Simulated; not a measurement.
# Mn4I7Br, r2SCAN: a self-consistent calculation at fixed positions

Program: an electronic-structure code (development build), plane waves with its own PAW datasets. The cell is a crystal's, with a point defect. It was generated, and needn't be a real material.

## Input

Lengths are in Å, energies in eV and positions fractional. Keys for the starting density, mixing and convergence are left out.

```yaml
crystal:
  lattice:
    - [8.197525, 0.189131, -0.086775]
    - [-3.93497, 6.912705, -0.100802]
    - [-0.07113, -0.136478, 6.918941]
  atoms:
    - { symbol: Mn, position: [0.0076, 0.02748, 0.030426], spin: 4.5 }
    - { symbol: Mn, position: [0.004601, 0.520875, 0.008087], spin: -4.5 }
    - { symbol: Mn, position: [0.491502, 0.996509, 0.015378], spin: 4.5 }
    - { symbol: Mn, position: [0.549874, 0.538321, 0.012458], spin: -4.5 }
    - { symbol: I, position: [0.189043, 0.344503, 0.261722] }
    - { symbol: I, position: [0.191246, 0.844945, 0.286039] }
    - { symbol: I, position: [0.691831, 0.355526, 0.253792] }
    - { symbol: I, position: [0.691102, 0.835698, 0.234259] }
    - { symbol: Br, position: [0.368939, 0.171377, 0.727621] }
    - { symbol: I, position: [0.328316, 0.644835, 0.753961] }
    - { symbol: I, position: [0.825816, 0.156286, 0.750352] }
    - { symbol: I, position: [0.876479, 0.701145, 0.757331] }
kpoints:
  mp_grid: { grid: [3, 3, 3], shift: [0.0, 0.0, 0.0] }
magnetization:
  spin_polarized: true
scf:
  occupations: { method: fermi_dirac }
hamiltonian:
  pseudopotentials: { kind: paw }
  xc: r2scan
basis:
  ecutwfc: 500
```

## Result

- Free energy: -71114.2509 eV per cell, -5926.1876 eV per atom (its zero depends on the PAW datasets)
- Energy extrapolated to zero smearing: -71114.2509 eV per cell
- Valence electrons: 186
- k-points at the start of the run: 14
- Spin: collinear
- Total spin moment of the cell: about 0.0 μB

Electrons near each atom are the smooth valence density's integral over a sphere (radii in Å: Mn 1.40, I 1.40, Br 1.40). The spheres may overlap, only waves up to 11 Å⁻¹ are summed, and the values aren't ionic charges. The spin moments are the program's own, from other spheres that don't overlap.

| Atom | Electrons | Spin moment, μB |
|---|---|---|
| Mn 1 | 13.77 | 4.46 |
| Mn 2 | 13.72 | -4.51 |
| Mn 3 | 13.64 | 4.58 |
| Mn 4 | 13.81 | -4.37 |
| I 5 | 15.13 | -0.02 |
| I 6 | 15.11 | 0.02 |
| I 7 | 15.13 | -0.03 |
| I 8 | 15.21 | 0.01 |
| Br 9 | 6.04 | 0.03 |
| I 10 | 15.11 | -0.02 |
| I 11 | 15.11 | 0.03 |
| I 12 | 15.14 | -0.04 |

Long-wave Fourier components of the smooth valence density, as its integral over the cell times exp(-iG·r), in electrons:

| h k l | d, Å | Re | Im |
|---|---|---|---|
| 1 0 0 | 7.214 | 7.52 | 8.87 |
| 0 1 0 | 6.998 | -3.87 | 12.5 |
| 1 -1 0 | 6.931 | -3.43 | 5.90 |
| 0 0 1 | 6.914 | 51.1 | -14.3 |
| 1 0 -1 | 5.088 | 5.02 | 2.70 |
| 0 1 -1 | 5.018 | 6.46 | 6.97 |
| 1 -1 1 | 4.903 | -6.22 | -4.78 |
| 1 0 1 | 4.900 | -6.10 | 12.9 |
| 1 -1 -1 | 4.887 | 9.88 | 9.72 |
| 0 1 1 | 4.824 | -8.36 | 1.13 |
| 1 1 0 | 4.136 | 7.25 | 0.85 |
| 2 -1 0 | 4.095 | 9.09 | 3.75 |
| 1 -2 0 | 3.976 | -9.16 | -0.45 |
| 1 1 -1 | 3.622 | 7.56 | -15.0 |

This state isn't known to be the ground state.
